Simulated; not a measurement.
# C2Cl2O4Pb2, r2SCAN: a self-consistent calculation at fixed positions

Program: an electronic-structure code (development build), plane waves with its own PAW datasets. The cell is strained, with displaced atoms. It was generated, and needn't be a real material.

## Input

Lengths are in Å, energies in eV and positions fractional. Keys for the starting density, mixing and convergence are left out.

```yaml
crystal:
  lattice:
    - [2.789603, 2.888685, -0.074556]
    - [2.81752, -2.916933, -0.047375]
    - [1.003364, 0.039348, -9.034108]
  atoms:
    - { symbol: C, position: [0.605166, 0.361319, 0.512015] }
    - { symbol: C, position: [0.352214, 0.612175, 0.490587] }
    - { symbol: Cl, position: [0.319885, 0.279045, 0.864616] }
    - { symbol: Cl, position: [0.7341, 0.726382, 0.113964] }
    - { symbol: O, position: [0.794541, 0.353651, 0.599551] }
    - { symbol: O, position: [0.706166, 0.191513, 0.390583] }
    - { symbol: O, position: [0.202692, 0.657344, 0.386601] }
    - { symbol: O, position: [0.329197, 0.787278, 0.629459] }
    - { symbol: Pb, position: [0.7649, 0.741212, 0.785396] }
    - { symbol: Pb, position: [0.261551, 0.264261, 0.22918] }
kpoints:
  mp_grid: { grid: [5, 5, 2], shift: [0.0, 0.0, 0.0] }
magnetization:
  spin_polarized: false
scf:
  occupations: { method: fermi_dirac }
  lower_state_search: "off"
hamiltonian:
  pseudopotentials: { kind: paw }
  xc: r2scan
basis:
  ecutwfc: 500
```

## Result

- Free energy: -28786.1296 eV per cell, -2878.6130 eV per atom (its zero depends on the PAW datasets)
- Energy extrapolated to zero smearing: -28786.1296 eV per cell
- Valence electrons: 74
- k-points at the start of the run: 26
- Spin: not polarised

Electrons near each atom are the smooth valence density's integral over a sphere (radii in Å: C 1.06, Cl 1.28, O 0.95, Pb 1.40). The spheres may overlap, only waves up to 11 Å⁻¹ are summed, and the values aren't ionic charges.

| Atom | Electrons |
|---|---|
| C 1 | 5.75 |
| C 2 | 5.35 |
| Cl 3 | 6.30 |
| Cl 4 | 6.27 |
| O 5 | 6.17 |
| O 6 | 5.84 |
| O 7 | 6.13 |
| O 8 | 5.72 |
| Pb 9 | 11.91 |
| Pb 10 | 11.90 |

Long-wave Fourier components of the smooth valence density, as its integral over the cell times exp(-iG·r), in electrons:

| h k l | d, Å | Re | Im |
|---|---|---|---|
| 0 0 1 | 9.010 | -11.2 | 0.65 |
| 0 0 2 | 4.505 | -10.0 | 1.71 |
| 0 1 0 | 4.037 | -9.53 | 0.09 |
| 1 0 0 | 3.993 | -6.97 | 0.42 |
| 0 1 1 | 3.813 | -8.08 | 1.75 |
| 1 0 1 | 3.796 | -8.96 | 0.23 |
| 0 1 -1 | 3.568 | 16.7 | 2.01 |
| 1 0 -1 | 3.521 | 13.4 | 1.60 |
| 1 0 2 | 3.151 | -0.41 | 3.31 |
| 0 1 2 | 3.149 | -0.01 | 0.14 |
| 0 0 3 | 3.003 | -7.16 | -0.41 |
| 1 -1 0 | 2.903 | 4.42 | -0.84 |
| 0 1 -2 | 2.882 | -5.27 | -1.10 |
| 1 0 -2 | 2.848 | -3.98 | 2.17 |

This state isn't known to be the ground state.
